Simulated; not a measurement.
# Ge2Ca4Sr2Cl4, a composed functional: a self-consistent calculation at fixed positions

Program: an electronic-structure code (development build), plane waves with its own PAW datasets. The cell is a stack of two films. It was generated, and needn't be a real material.

## Input

Lengths are in Å, energies in eV and positions fractional. Keys for the starting density, mixing and convergence are left out.

```yaml
crystal:
  lattice:
    - [7.049604, 0.069765, 0.012392]
    - [-0.05148, -5.105042, -0.015255]
    - [0.018779, 0.031331, 10.796788]
  atoms:
    - { symbol: Ge, position: [0.098817, 0.276488, 0.064131] }
    - { symbol: Ge, position: [0.584974, 0.768196, 0.228176] }
    - { symbol: Ca, position: [0.807775, 0.32184, 0.378484] }
    - { symbol: Ca, position: [0.281801, 0.32761, 0.381347] }
    - { symbol: Ca, position: [0.585936, 0.273708, 0.068446] }
    - { symbol: Ca, position: [0.059327, 0.831189, 0.27401] }
    - { symbol: Sr, position: [0.47884, 0.395783, 0.625813] }
    - { symbol: Sr, position: [0.961765, 0.927002, 0.820621] }
    - { symbol: Cl, position: [0.723721, 0.907832, 0.615564] }
    - { symbol: Cl, position: [0.214177, 0.421343, 0.84037] }
    - { symbol: Cl, position: [0.265752, 0.84487, 0.600475] }
    - { symbol: Cl, position: [0.726776, 0.360153, 0.831453] }
kpoints:
  mp_grid: { grid: [3, 4, 2], shift: [0.5, 0.0, 0.5] }
magnetization:
  spin_polarized: false
scf:
  occupations: { method: fermi_dirac }
  lower_state_search: "off"
hamiltonian:
  pseudopotentials: { kind: paw }
  xc: { exchange: slater, correlation: lyp }
basis:
  ecutwfc: 420
```

## Result

- Free energy: -26290.2659 eV per cell, -2190.8555 eV per atom (its zero depends on the PAW datasets)
- Energy extrapolated to zero smearing: -26290.1310 eV per cell
- Valence electrons: 116
- k-points at the start of the run: 12
- Spin: not polarised

Electrons near each atom are the smooth valence density's integral over a sphere (radii in Å: Ge 1.40, Ca 1.40, Sr 1.40, Cl 1.28). The spheres may overlap, only waves up to 11 Å⁻¹ are summed, and the values aren't ionic charges.

| Atom | Electrons |
|---|---|
| Ge 1 | 12.59 |
| Ge 2 | 12.66 |
| Ca 3 | 8.43 |
| Ca 4 | 8.46 |
| Ca 5 | 8.37 |
| Ca 6 | 8.44 |
| Sr 7 | 8.06 |
| Sr 8 | 7.98 |
| Cl 9 | 6.17 |
| Cl 10 | 6.15 |
| Cl 11 | 6.15 |
| Cl 12 | 6.21 |

Long-wave Fourier components of the smooth valence density, as its integral over the cell times exp(-iG·r), in electrons:

| h k l | d, Å | Re | Im |
|---|---|---|---|
| 0 0 1 | 10.797 | 1.79 | -10.4 |
| 1 0 0 | 7.048 | 0.04 | 0.89 |
| 1 0 1 | 5.911 | 10.2 | 2.36 |
| 1 0 -1 | 5.893 | 9.02 | -1.54 |
| 0 0 2 | 5.398 | -12.7 | -2.91 |
| 0 1 0 | 5.104 | -4.89 | -14.9 |
| 0 1 -1 | 4.625 | -4.44 | -12.4 |
| 0 1 1 | 4.604 | 0.96 | -11.5 |
| 1 0 2 | 4.293 | 0.42 | 8.40 |
| 1 0 -2 | 4.279 | 2.64 | -24.5 |
| 1 -1 0 | 4.174 | 14.9 | 7.47 |
| 1 1 0 | 4.095 | 4.87 | 2.02 |
| 1 -1 1 | 3.902 | 9.19 | 5.67 |
| 1 -1 -1 | 3.884 | -4.01 | 5.55 |

This state isn't known to be the ground state.
